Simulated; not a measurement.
# S2NiCe, PBEsol +U: a self-consistent calculation at fixed positions

Program: an electronic-structure code (development build), plane waves with its own PAW datasets. The cell is a known structure type with other elements put in, at an estimated volume. It was generated, and needn't be a real material.

## Input

Lengths are in Å, energies in eV and positions fractional. Keys for the starting density, mixing and convergence are left out.

```yaml
crystal:
  lattice:
    - [1.926661, 3.337071, 0.0]
    - [-1.926661, 3.337071, 0.0]
    - [0.0, 0.0, 6.294043]
  atoms:
    - { symbol: S, position: [0.3333, 0.3334, 0.776] }
    - { symbol: S, position: [0.6667, 0.6666, 0.2542] }
    - { symbol: Ni, position: [0.3333, 0.3334, 0.4126], spin: 2, spin_axis: [0.22361, 0.3873, 0.89443] }
    - { symbol: Ce, position: [0.0, 0.0, 0.0], spin: 1, spin_axis: [0.22361, 0.3873, -0.89443] }
kpoints:
  mp_grid: { grid: [5, 5, 3], shift: [0.0, 0.0, 0.0] }
magnetization:
  noncollinear: true
  spin_orbit: false
scf:
  occupations: { method: fermi_dirac }
hamiltonian:
  pseudopotentials: { kind: paw }
  xc: pbesol
  hubbard:
    projectors: all-electron-ortho-atomic
    sites:
      - { species: Ce, l: f, u_eff: 7.44 }
      - { species: Ni, l: d, u_eff: 3.37 }
basis:
  ecutwfc: 420
```

## Result

- Free energy: -14061.5995 eV per cell, -3515.3999 eV per atom (its zero depends on the PAW datasets)
- Energy extrapolated to zero smearing: -14061.5994 eV per cell
- Valence electrons: 42
- k-points at the start of the run: 75
- Spin: spinor wavefunctions
- Total spin moment of the cell: about (0.1, 0.1, -0.9) μB

Electrons near each atom are the smooth valence density's integral over a sphere (radii in Å: S 1.32, Ni 1.38, Ce 1.40). The spheres may overlap, only waves up to 11 Å⁻¹ are summed, and the values aren't ionic charges. The spin moments are the program's own, under a smooth weight round each atom that overlaps its neighbours', so an atom can show some of a neighbour's spin and they needn't add up to the total.

| Atom | Electrons | Spin moment (x, y, z), μB |
|---|---|---|
| S 1 | 5.58 | 0.00, 0.00, 0.00 |
| S 2 | 5.53 | 0.00, 0.00, 0.00 |
| Ni 3 | 17.44 | 0.00, 0.00, 0.09 |
| Ce 4 | 9.52 | 0.07, 0.12, -0.89 |

Eigenvalues of the Hubbard occupation matrices (spin and orbital together):

- Ni 3 3d: 0.09 0.94 0.94 0.97 0.97 0.97 0.97 0.98 0.98 0.98
- Ce 4 4f: 0.00 0.00 0.01 0.01 0.01 0.01 0.01 0.01 0.01 0.01 0.02 0.02 0.02 0.99

Long-wave Fourier components of the smooth valence density, as its integral over the cell times exp(-iG·r), in electrons:

| h k l | d, Å | Re | Im |
|---|---|---|---|
| 0 0 1 | 6.294 | -4.22 | -8.73 |
| 0 1 0 | 3.337 | -4.86 | -12.3 |
| 1 0 0 | 3.337 | -4.85 | -12.3 |
| 1 1 0 | 3.337 | -4.85 | 12.3 |
| 0 0 2 | 3.147 | 5.73 | 13.4 |
| 0 1 1 | 2.948 | 8.33 | 13.0 |
| 0 1 -1 | 2.948 | 11.7 | 5.99 |
| 1 0 1 | 2.948 | 8.33 | 13.0 |
| 1 0 -1 | 2.948 | 11.7 | 6.00 |
| 1 1 1 | 2.948 | 11.7 | -6.00 |
| 1 1 -1 | 2.948 | 8.33 | -13.0 |
| 0 1 2 | 2.289 | 10.7 | -10.1 |
| 0 1 -2 | 2.289 | -8.21 | 0.83 |
| 1 0 2 | 2.289 | 10.8 | -10.1 |

This state isn't known to be the ground state. An open f shell has many self-consistent states, and a run often ends in a higher one.
